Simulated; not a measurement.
# Rh4Ti4As4, PBE: a self-consistent calculation at fixed positions

Program: an electronic-structure code (development build), plane waves with its own PAW datasets. The cell is disordered. It was generated, and needn't be a real material.

## Input

Lengths are in Å, energies in eV and positions fractional. Keys for the starting density, mixing and convergence are left out.

```yaml
crystal:
  lattice:
    - [5.237014, 0.128226, 1.187221]
    - [0.089837, 6.195906, -1.197653]
    - [-0.449778, 0.123066, 5.819242]
  atoms:
    - { symbol: Rh, position: [0.450082, 0.215105, 0.16996] }
    - { symbol: Rh, position: [0.404721, 0.981979, 0.490231] }
    - { symbol: Rh, position: [0.692789, 0.787518, 0.72341] }
    - { symbol: Rh, position: [0.446272, 0.696078, 0.116699] }
    - { symbol: Ti, position: [0.307975, 0.368428, 0.811324] }
    - { symbol: Ti, position: [0.923282, 0.773321, 0.172287] }
    - { symbol: Ti, position: [0.947993, 0.211695, 0.167435] }
    - { symbol: Ti, position: [0.14623, 0.544937, 0.455653] }
    - { symbol: As, position: [0.236655, 0.804657, 0.813397] }
    - { symbol: As, position: [0.780206, 0.420363, 0.768229] }
    - { symbol: As, position: [0.650752, 0.515925, 0.383711] }
    - { symbol: As, position: [0.996498, 0.073045, 0.728768] }
kpoints:
  mp_grid: { grid: [4, 3, 3], shift: [0.0, 0.5, 0.5] }
magnetization:
  spin_polarized: false
scf:
  occupations: { method: fermi_dirac }
  lower_state_search: "off"
hamiltonian:
  pseudopotentials: { kind: paw }
  xc: pbe
basis:
  ecutwfc: 420
```

## Result

- Free energy: -55035.3625 eV per cell, -4586.2802 eV per atom (its zero depends on the PAW datasets)
- Energy extrapolated to zero smearing: -55035.1532 eV per cell
- Valence electrons: 176
- k-points at the start of the run: 19
- Spin: not polarised

Electrons near each atom are the smooth valence density's integral over a sphere (radii in Å: Rh 1.40, Ti 1.40, As 1.40). The spheres may overlap, only waves up to 11 Å⁻¹ are summed, and the values aren't ionic charges.

| Atom | Electrons |
|---|---|
| Rh 1 | 16.31 |
| Rh 2 | 16.44 |
| Rh 3 | 16.61 |
| Rh 4 | 16.57 |
| Ti 5 | 11.04 |
| Ti 6 | 10.94 |
| Ti 7 | 10.99 |
| Ti 8 | 11.12 |
| As 9 | 14.76 |
| As 10 | 14.38 |
| As 11 | 14.63 |
| As 12 | 14.60 |

Long-wave Fourier components of the smooth valence density, as the integral over the cell of the density times exp(-iG·r), in electrons:

| h k l | d, Å | Re | Im |
|---|---|---|---|
| 0 1 0 | 6.218 | -4.90 | 12.9 |
| 0 0 1 | 5.691 | -0.17 | 9.04 |
| 1 0 0 | 5.313 | -15.0 | -2.78 |
| 0 1 -1 | 4.608 | 7.29 | -10.8 |
| 1 0 1 | 4.204 | 0.45 | 13.0 |
| 1 1 0 | 4.081 | 4.85 | -21.4 |
| 1 -1 0 | 3.999 | 5.97 | -5.80 |
| 0 1 1 | 3.881 | -6.81 | 6.00 |
| 1 -1 1 | 3.675 | 1.77 | 11.5 |
| 1 0 -1 | 3.627 | 3.56 | -18.4 |
| 1 1 1 | 3.318 | 25.5 | 11.4 |
| 1 1 -1 | 3.315 | 3.83 | 2.45 |
| 0 2 0 | 3.109 | -11.9 | 2.99 |
| 1 -1 -1 | 2.978 | 14.7 | 4.35 |

This state isn't known to be the ground state.
